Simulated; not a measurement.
# Na8Cr7CTe16, a composed functional: a self-consistent calculation at fixed positions

Program: an electronic-structure code (development build), plane waves with its own PAW datasets. The cell is a crystal's, with a point defect. It was generated, and needn't be a real material. It carries a charge of -2 e.

## Input

Lengths are in Å, energies in eV and positions fractional. Keys for the starting density, mixing and convergence are left out.

```yaml
crystal:
  lattice:
    - [3.998628, 2.080078, -7.162533]
    - [-4.505884, 7.049515, -0.022491]
    - [8.455161, 4.355216, 7.483186]
  atoms:
    - { symbol: Na, position: [0.00267, 0.013023, 0.989941] }
    - { symbol: Na, position: [0.021898, 0.47833, 0.992665] }
    - { symbol: Na, position: [0.254785, 0.24788, 0.252141] }
    - { symbol: Na, position: [0.234433, 0.769798, 0.248237] }
    - { symbol: Na, position: [0.506381, 0.00221, 0.500928] }
    - { symbol: Na, position: [0.488589, 0.514306, 0.509358] }
    - { symbol: Na, position: [0.745495, 0.255087, 0.742778] }
    - { symbol: Na, position: [0.754524, 0.748518, 0.752236] }
    - { symbol: Cr, position: [0.005635, 0.990341, 0.49844] }
    - { symbol: Cr, position: [0.988517, 0.496413, 0.506045] }
    - { symbol: Cr, position: [0.265233, 0.240672, 0.764248] }
    - { symbol: Cr, position: [0.24041, 0.743545, 0.74429] }
    - { symbol: C, position: [0.490057, 0.965556, 0.987368] }
    - { symbol: Cr, position: [0.52239, 0.499595, 0.000616] }
    - { symbol: Cr, position: [0.754282, 0.255249, 0.256357] }
    - { symbol: Cr, position: [0.760092, 0.760064, 0.249798] }
    - { symbol: Te, position: [0.024947, 0.998369, 0.75029] }
    - { symbol: Te, position: [0.02896, 0.502798, 0.749709] }
    - { symbol: Te, position: [0.276583, 0.226989, 0.973334] }
    - { symbol: Te, position: [0.282429, 0.762173, 0.988749] }
    - { symbol: Te, position: [0.5356, 0.012277, 0.233186] }
    - { symbol: Te, position: [0.521238, 0.483086, 0.232161] }
    - { symbol: Te, position: [0.767514, 0.258218, 0.492634] }
    - { symbol: Te, position: [0.760405, 0.766564, 0.495012] }
    - { symbol: Te, position: [0.205568, 0.249144, 0.512954] }
    - { symbol: Te, position: [0.217098, 0.728645, 0.509582] }
    - { symbol: Te, position: [0.48524, 0.013493, 0.771526] }
    - { symbol: Te, position: [0.456955, 0.519283, 0.76417] }
    - { symbol: Te, position: [0.735345, 0.254555, 0.003216] }
    - { symbol: Te, position: [0.734917, 0.739501, 0.009641] }
    - { symbol: Te, position: [0.982222, 0.996313, 0.242271] }
    - { symbol: Te, position: [0.964258, 0.50106, 0.264618] }
kpoints:
  mp_grid: { grid: [2, 2, 2], shift: [0.0, 0.0, 0.5] }
magnetization:
  spin_polarized: false
scf:
  occupations: { method: fermi_dirac }
  lower_state_search: "off"
hamiltonian:
  pseudopotentials: { kind: paw }
  xc: { exchange: rpw86, correlation: pbe }
total_charge: -2
basis:
  ecutwfc: 420
```

## Result

- Free energy: -148509.4834 eV per cell, -4640.9214 eV per atom (its zero depends on the PAW datasets)
- Energy extrapolated to zero smearing: -148508.5898 eV per cell
- Valence electrons: 432
- k-points at the start of the run: 4
- Spin: not polarised

Electrons near each atom are the smooth valence density's integral over a sphere (radii in Å: Na 1.40, Cr 1.40, C 1.06, Te 1.40). The spheres may overlap, only waves up to 11 Å⁻¹ are summed, and the values aren't ionic charges.

| Atom | Electrons |
|---|---|
| Na 1 | 8.35 |
| Na 2 | 8.31 |
| Na 3 | 8.28 |
| Na 4 | 8.27 |
| Na 5 | 8.28 |
| Na 6 | 8.28 |
| Na 7 | 8.29 |
| Na 8 | 8.29 |
| Cr 9 | 12.98 |
| Cr 10 | 13.09 |
| Cr 11 | 13.17 |
| Cr 12 | 13.12 |
| C 13 | 3.16 |
| Cr 14 | 13.05 |
| Cr 15 | 13.10 |
| Cr 16 | 13.00 |
| Te 17 | 14.19 |
| Te 18 | 14.20 |
| Te 19 | 14.19 |
| Te 20 | 14.13 |
| Te 21 | 14.15 |
| Te 22 | 14.16 |
| Te 23 | 14.20 |
| Te 24 | 14.18 |
| Te 25 | 14.18 |
| Te 26 | 14.21 |
| Te 27 | 14.13 |
| Te 28 | 14.20 |
| Te 29 | 14.13 |
| Te 30 | 14.14 |
| Te 31 | 14.19 |
| Te 32 | 14.19 |

Long-wave Fourier components of the smooth valence density, as the integral over the cell of the density times exp(-iG·r), in electrons:

| h k l | d, Å | Re | Im |
|---|---|---|---|
| 0 0 1 | 11.997 | -3.86 | 5.54 |
| 1 0 0 | 8.404 | 12.5 | 1.72 |
| 0 1 0 | 8.331 | -7.13 | -1.49 |
| 1 0 -1 | 7.264 | -79.3 | -0.17 |
| 0 1 -1 | 7.115 | -2.47 | -0.57 |
| 0 1 1 | 6.600 | -4.85 | -4.50 |
| 1 0 1 | 6.557 | 12.2 | -3.10 |
| 1 -1 0 | 6.081 | 7.35 | -4.09 |
| 0 0 2 | 5.998 | -8.60 | 6.13 |
| 1 1 0 | 5.765 | 9.16 | -0.18 |
| 1 1 -1 | 5.481 | 8.79 | -4.97 |
| 1 -1 -1 | 5.469 | 17.5 | -5.22 |
| 1 -1 1 | 5.380 | 7.50 | -6.03 |
| 1 0 -2 | 5.154 | 2.55 | 1.70 |

This state isn't known to be the ground state. Spin polarisation was switched off, and a magnetic state may lie much lower.
